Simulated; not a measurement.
# I2Cl4Cs2Rh, PBE: a self-consistent calculation at fixed positions

Program: an electronic-structure code (development build), plane waves with its own PAW datasets. The cell is a known structure type with other elements put in, then strained and with its atoms displaced. It was generated, and needn't be a real material.

## Input

Lengths are in Å, energies in eV and positions fractional. Keys for the starting density, mixing and convergence are left out.

```yaml
crystal:
  lattice:
    - [-3.976451, 4.117561, 4.568975]
    - [3.979435, -3.912689, 4.38605]
    - [4.016343, 3.952582, -4.383346]
  atoms:
    - { symbol: I, position: [0.343758, 0.344061, 0.997272] }
    - { symbol: I, position: [0.655018, 0.649978, 0.99547] }
    - { symbol: Cl, position: [0.20207, 0.203357, 0.408242] }
    - { symbol: Cl, position: [0.19842, 0.800842, 0.000792] }
    - { symbol: Cl, position: [0.794857, 0.796477, 0.59447] }
    - { symbol: Cl, position: [0.792438, 0.186702, 0.988506] }
    - { symbol: Cs, position: [0.751712, 0.248731, 0.501456] }
    - { symbol: Cs, position: [0.257334, 0.751368, 0.505955] }
    - { symbol: Rh, position: [0.998387, 0.995993, 0.004224] }
kpoints:
  mp_grid: { grid: [3, 3, 3], shift: [0.5, 0.0, 0.0] }
magnetization:
  spin_polarized: false
scf:
  occupations: { method: fermi_dirac }
  lower_state_search: "off"
hamiltonian:
  pseudopotentials: { kind: paw }
  xc: pbe
basis:
  ecutwfc: 420
```

## Result

- Free energy: -37097.5247 eV per cell, -4121.9472 eV per atom (its zero depends on the PAW datasets)
- Energy extrapolated to zero smearing: -37097.4010 eV per cell
- Valence electrons: 97
- k-points at the start of the run: 14
- Spin: not polarised

Electrons near each atom are the smooth valence density's integral over a sphere (radii in Å: I 1.40, Cl 1.28, Cs 1.40, Rh 1.40). The spheres may overlap, only waves up to 11 Å⁻¹ are summed, and the values aren't ionic charges.

| Atom | Electrons |
|---|---|
| I 1 | 15.05 |
| I 2 | 15.05 |
| Cl 3 | 6.24 |
| Cl 4 | 6.28 |
| Cl 5 | 6.23 |
| Cl 6 | 6.27 |
| Cs 7 | 6.68 |
| Cs 8 | 6.69 |
| Rh 9 | 16.36 |

Long-wave Fourier components of the smooth valence density, as its integral over the cell times exp(-iG·r), in electrons:

| h k l | d, Å | Re | Im |
|---|---|---|---|
| 1 0 0 | 6.131 | 5.19 | 0.24 |
| 0 1 0 | 5.963 | 5.81 | 0.23 |
| 1 0 -1 | 5.961 | 6.02 | 0.89 |
| 0 1 -1 | 5.858 | 5.45 | 0.87 |
| 0 0 1 | 5.706 | 32.7 | 1.04 |
| 1 -1 0 | 5.650 | 33.2 | -0.09 |
| 1 1 -1 | 4.474 | 14.0 | 1.45 |
| 1 -1 1 | 4.032 | 31.0 | -1.01 |
| 1 -1 -1 | 3.998 | 31.3 | -0.64 |
| 1 1 0 | 3.578 | 13.1 | 0.52 |
| 2 0 -1 | 3.563 | 12.8 | 0.50 |
| 1 1 -2 | 3.466 | 12.4 | 1.20 |
| 0 2 -1 | 3.454 | 13.3 | 0.76 |
| 1 0 1 | 3.400 | -4.92 | -0.42 |

This state isn't known to be the ground state.
